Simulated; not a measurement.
# B4Nd2C4, PBE: a self-consistent calculation at fixed positions

Program: an electronic-structure code (development build), plane waves with its own PAW datasets. The cell is a known structure type with other elements put in, at an estimated volume. It was generated, and needn't be a real material.

## Input

Lengths are in Å, energies in eV and positions fractional. Keys for the starting density, mixing and convergence are left out.

```yaml
crystal:
  lattice:
    - [5.53137599, 0.0, 0.0]
    - [0.0, 5.53137599, 0.0]
    - [0.0, 0.0, 3.60793361]
  atoms:
    - { symbol: B, position: [0.3626, 0.8626, 0.5], spin: 0.0 }
    - { symbol: B, position: [0.1374, 0.3626, 0.5], spin: 0.0 }
    - { symbol: B, position: [0.6374, 0.1374, 0.5], spin: 0.0 }
    - { symbol: B, position: [0.8626, 0.6374, 0.5], spin: 0.0 }
    - { symbol: Nd, position: [0.0, 0.0, 0.0], spin: 3.0 }
    - { symbol: Nd, position: [0.5, 0.5, 0.0], spin: -3.0 }
    - { symbol: C, position: [0.1611, 0.6611, 0.5], spin: 0.0 }
    - { symbol: C, position: [0.3389, 0.1611, 0.5], spin: 0.0 }
    - { symbol: C, position: [0.8389, 0.3389, 0.5], spin: 0.0 }
    - { symbol: C, position: [0.6611, 0.8389, 0.5], spin: 0.0 }
kpoints:
  mp_grid: { grid: [3, 3, 5], shift: [0.5, 0.5, 0.5] }
magnetization:
  spin_polarized: true
scf:
  occupations: { method: fermi_dirac, width: 0.0253 }
hamiltonian:
  pseudopotentials: { kind: paw }
  xc: pbe
basis:
  ecutwfc: 420
```

## Result

- Free energy: -16293.2210 eV per cell, -1629.3221 eV per atom (its zero depends on the PAW datasets)
- Energy extrapolated to zero smearing: -16293.2164 eV per cell
- Valence electrons: 56
- k-points at the start of the run: 23 (the crystal's symmetry wasn't imposed)
- Spin: collinear
- Total spin moment of the cell: about 0.0 μB

Electrons near each atom are the smooth valence density's integral over a sphere (radii in Å: B 1.15, Nd 1.40, C 1.06). The spheres may overlap, only waves up to 11 Å⁻¹ are summed, and the values aren't ionic charges. The spin moments are the program's own, from other spheres that don't overlap.

| Atom | Electrons | Spin moment, μB |
|---|---|---|
| B 1 | 3.54 | 0.00 |
| B 2 | 3.54 | 0.00 |
| B 3 | 3.54 | 0.00 |
| B 4 | 3.54 | 0.00 |
| Nd 5 | 11.65 | 3.10 |
| Nd 6 | 11.65 | -3.10 |
| C 7 | 4.16 | 0.00 |
| C 8 | 4.16 | 0.00 |
| C 9 | 4.16 | 0.00 |
| C 10 | 4.16 | 0.00 |

Long-wave Fourier components of the smooth valence density, as its integral over the cell times exp(-iG·r), in electrons:

| h k l | d, Å | Re | Im |
|---|---|---|---|
| 1 1 0 | 3.911 | 10.8 | 0.00 |
| 1 -1 0 | 3.911 | 10.8 | 0.00 |
| 0 0 1 | 3.608 | -1.98 | 0.00 |
| 0 2 0 | 2.766 | 6.96 | 0.00 |
| 2 0 0 | 2.766 | 6.98 | 0.00 |
| 1 1 1 | 2.652 | 15.3 | 0.00 |
| 1 1 -1 | 2.652 | 15.3 | 0.00 |
| 1 -1 1 | 2.652 | 15.3 | 0.00 |
| 1 -1 -1 | 2.652 | 15.3 | 0.00 |
| 1 2 0 | 2.474 | -2.94 | 0.00 |
| 1 -2 0 | 2.474 | 2.94 | 0.00 |
| 2 1 0 | 2.474 | 2.93 | 0.00 |
| 2 -1 0 | 2.474 | -2.93 | 0.00 |
| 0 2 1 | 2.195 | 11.2 | 0.00 |

This state isn't known to be the ground state. An open f shell has many self-consistent states, and a run often ends in a higher one.
